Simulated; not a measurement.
# Pb2Pd4Pr4, PBE: a self-consistent calculation at fixed positions

Program: an electronic-structure code (development build), plane waves with its own PAW datasets. The cell is strained, with displaced atoms. It was generated, and needn't be a real material.

## Input

Lengths are in Å, energies in eV and positions fractional. Keys for the starting density, mixing and convergence are left out.

```yaml
crystal:
  lattice:
    - [7.879777, -0.003241, 0.074416]
    - [-0.003241, 7.89618, -0.055172]
    - [0.036239, -0.026868, 3.871915]
  atoms:
    - { symbol: Pb, position: [0.020803, 0.019737, 0.016962] }
    - { symbol: Pb, position: [0.53745, 0.497264, 0.983761] }
    - { symbol: Pd, position: [0.365152, 0.851505, 0.961715] }
    - { symbol: Pd, position: [0.121011, 0.373584, 0.903598] }
    - { symbol: Pd, position: [0.624333, 0.104257, 0.956936] }
    - { symbol: Pd, position: [0.889412, 0.631781, 0.986114] }
    - { symbol: Pr, position: [0.217905, 0.655008, 0.497435] }
    - { symbol: Pr, position: [0.361014, 0.182572, 0.459575] }
    - { symbol: Pr, position: [0.787287, 0.321336, 0.435685] }
    - { symbol: Pr, position: [0.670567, 0.784588, 0.538747] }
kpoints:
  mp_grid: { grid: [3, 3, 5], shift: [0.0, 0.0, 0.0] }
magnetization:
  spin_polarized: false
scf:
  occupations: { method: fermi_dirac }
  lower_state_search: "off"
hamiltonian:
  pseudopotentials: { kind: paw }
  xc: pbe
basis:
  ecutwfc: 420
```

## Result

- Free energy: -79446.7193 eV per cell, -7944.6719 eV per atom (its zero depends on the PAW datasets)
- Energy extrapolated to zero smearing: -79445.8641 eV per cell
- Valence electrons: 152
- k-points at the start of the run: 23
- Spin: not polarised

Electrons near each atom are the smooth valence density's integral over a sphere (radii in Å: Pb 1.40, Pd 1.40, Pr 1.40). The spheres may overlap, only waves up to 11 Å⁻¹ are summed, and the values aren't ionic charges.

| Atom | Electrons |
|---|---|
| Pb 1 | 12.02 |
| Pb 2 | 12.26 |
| Pd 3 | 17.39 |
| Pd 4 | 17.28 |
| Pd 5 | 17.38 |
| Pd 6 | 17.31 |
| Pr 7 | 10.51 |
| Pr 8 | 10.45 |
| Pr 9 | 10.50 |
| Pr 10 | 10.51 |

Long-wave Fourier components of the smooth valence density, as its integral over the cell times exp(-iG·r), in electrons:

| h k l | d, Å | Re | Im |
|---|---|---|---|
| 0 1 0 | 7.896 | -4.10 | 1.78 |
| 1 0 0 | 7.879 | -5.51 | 0.90 |
| 1 -1 0 | 5.579 | -16.9 | -0.29 |
| 1 1 0 | 5.575 | -12.4 | -2.82 |
| 0 2 0 | 3.948 | -2.87 | -5.77 |
| 2 0 0 | 3.939 | -0.16 | -5.59 |
| 0 0 1 | 3.871 | 41.3 | 12.8 |
| 1 -2 0 | 3.530 | -13.9 | 2.28 |
| 1 2 0 | 3.529 | 20.8 | 1.57 |
| 2 -1 0 | 3.526 | 23.4 | 4.80 |
| 2 1 0 | 3.524 | -18.1 | -2.25 |
| 1 0 1 | 3.501 | 8.86 | 0.60 |
| 0 1 -1 | 3.495 | 5.03 | 5.09 |
| 0 1 1 | 3.457 | 1.98 | 0.49 |

This state isn't known to be the ground state.
